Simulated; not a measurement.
# Se2HoRb, r2SCAN: a self-consistent calculation at fixed positions

Program: an electronic-structure code (development build), plane waves with its own PAW datasets. The cell is a slab in vacuum. It was generated, and needn't be a real material.

## Input

Lengths are in Å, energies in eV and positions fractional. Keys for the starting density, mixing and convergence are left out.

```yaml
crystal:
  lattice:
    - [4.094994, 0.0, 0.0]
    - [1.461219, 7.930188, 0.0]
    - [0.0, 0.0, 10.663757]
  atoms:
    - { symbol: Se, position: [0.378222, 0.629411, 0.310439] }
    - { symbol: Se, position: [0.09478, 0.270891, 0.135989] }
    - { symbol: Ho, position: [0.505446, 0.498469, 0.046697] }
    - { symbol: Rb, position: [0.729241, 0.951641, 0.231625] }
kpoints:
  mp_grid: { grid: [5, 3, 1], shift: [0.5, 0.5, 0.0] }
magnetization:
  spin_polarized: false
scf:
  occupations: { method: fermi_dirac }
  lower_state_search: standard
hamiltonian:
  pseudopotentials: { kind: paw }
  xc: r2scan
basis:
  ecutwfc: 500
```

## Result

- Free energy: -25565.0880 eV per cell, -6391.2720 eV per atom (its zero depends on the PAW datasets)
- Energy extrapolated to zero smearing: -25564.8620 eV per cell
- Valence electrons: 62
- k-points at the start of the run: 8
- Spin: not polarised

Electrons near each atom are the smooth valence density's integral over a sphere (radii in Å: Se 1.40, Ho 1.40, Rb 1.40). The spheres may overlap, only waves up to 11 Å⁻¹ are summed, and the values aren't ionic charges.

| Atom | Electrons |
|---|---|
| Se 1 | 14.80 |
| Se 2 | 14.98 |
| Ho 3 | 18.82 |
| Rb 4 | 7.47 |

Long-wave Fourier components of the smooth valence density, as its integral over the cell times exp(-iG·r), in electrons:

| h k l | d, Å | Re | Im |
|---|---|---|---|
| 0 0 1 | 10.664 | 24.3 | -40.4 |
| 0 1 0 | 7.930 | -24.3 | -2.06 |
| 0 1 1 | 6.364 | -13.1 | -4.19 |
| 0 1 -1 | 6.364 | -15.3 | -23.2 |
| 0 0 2 | 5.332 | -4.06 | -15.8 |
| 0 1 2 | 4.425 | -31.8 | -3.90 |
| 0 1 -2 | 4.425 | 6.86 | -10.7 |
| 1 0 0 | 4.027 | -15.2 | -10.1 |
| 0 2 0 | 3.965 | 7.22 | -5.80 |
| 1 1 0 | 3.886 | 17.5 | -5.58 |
| 1 0 1 | 3.768 | -12.6 | 5.43 |
| 1 0 -1 | 3.768 | 3.20 | -6.12 |
| 0 2 1 | 3.716 | 1.77 | 8.20 |
| 0 2 -1 | 3.716 | 13.5 | 6.27 |

This state isn't known to be the ground state.
